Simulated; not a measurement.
# Cu3NbS4, r2SCAN: a self-consistent calculation at fixed positions

Program: an electronic-structure code (development build), plane waves with its own PAW datasets. The cell is disordered. It was generated, and needn't be a real material.

## Input

Lengths are in Å, energies in eV and positions fractional. Keys for the starting density, mixing and convergence are left out.

```yaml
crystal:
  lattice:
    - [5.025632, -0.916409, 0.0326]
    - [-0.695313, 6.814885, 0.499664]
    - [0.152109, 0.514001, 5.509205]
  atoms:
    - { symbol: Cu, position: [0.704383, 0.67998, 0.011018] }
    - { symbol: Cu, position: [0.643422, 0.402917, 0.65648] }
    - { symbol: Cu, position: [0.573559, 0.159161, 0.251866] }
    - { symbol: Nb, position: [0.160616, 0.424346, 0.315393] }
    - { symbol: S, position: [0.476258, 0.988789, 0.829513] }
    - { symbol: S, position: [0.14979, 0.658877, 0.728932] }
    - { symbol: S, position: [0.101254, 0.850548, 0.295823] }
    - { symbol: S, position: [0.008523, 0.067853, 0.767887] }
kpoints:
  mp_grid: { grid: [4, 3, 4], shift: [0.5, 0.5, 0.0] }
magnetization:
  spin_polarized: false
scf:
  occupations: { method: fermi_dirac, width: 0.1072 }
  lower_state_search: "off"
hamiltonian:
  pseudopotentials: { kind: paw }
  xc: r2scan
basis:
  ecutwfc: 500
```

## Result

- Free energy: -28072.3184 eV per cell, -3509.0398 eV per atom (its zero depends on the PAW datasets)
- Energy extrapolated to zero smearing: -28072.1545 eV per cell
- Valence electrons: 94
- k-points at the start of the run: 24
- Spin: not polarised

Electrons near each atom are the smooth valence density's integral over a sphere (radii in Å: Cu 1.40, Nb 1.40, S 1.32). The spheres may overlap, only waves up to 11 Å⁻¹ are summed, and the values aren't ionic charges.

| Atom | Electrons |
|---|---|
| Cu 1 | 18.01 |
| Cu 2 | 18.00 |
| Cu 3 | 17.98 |
| Nb 4 | 10.72 |
| S 5 | 5.03 |
| S 6 | 5.01 |
| S 7 | 5.01 |
| S 8 | 4.98 |

Long-wave Fourier components of the smooth valence density, as the integral over the cell of the density times exp(-iG·r), in electrons:

| h k l | d, Å | Re | Im |
|---|---|---|---|
| 0 1 0 | 6.500 | -12.5 | -7.53 |
| 0 0 1 | 5.451 | 4.11 | -4.65 |
| 1 0 0 | 4.898 | -19.2 | 22.0 |
| 1 -1 0 | 4.587 | -2.06 | -21.8 |
| 0 1 1 | 4.586 | -1.95 | 11.3 |
| 0 1 -1 | 3.860 | 12.2 | 29.7 |
| 1 0 1 | 3.767 | -10.0 | 13.8 |
| 1 -1 -1 | 3.621 | 6.65 | -6.49 |
| 1 0 -1 | 3.531 | 4.03 | 8.92 |
| 1 1 0 | 3.468 | -0.94 | 6.27 |
| 1 -1 1 | 3.408 | 21.9 | 14.8 |
| 0 2 0 | 3.250 | -3.80 | -6.84 |
| 1 -2 0 | 3.151 | -5.25 | -18.2 |
| 1 1 1 | 3.128 | 2.51 | 7.93 |

This state isn't known to be the ground state.
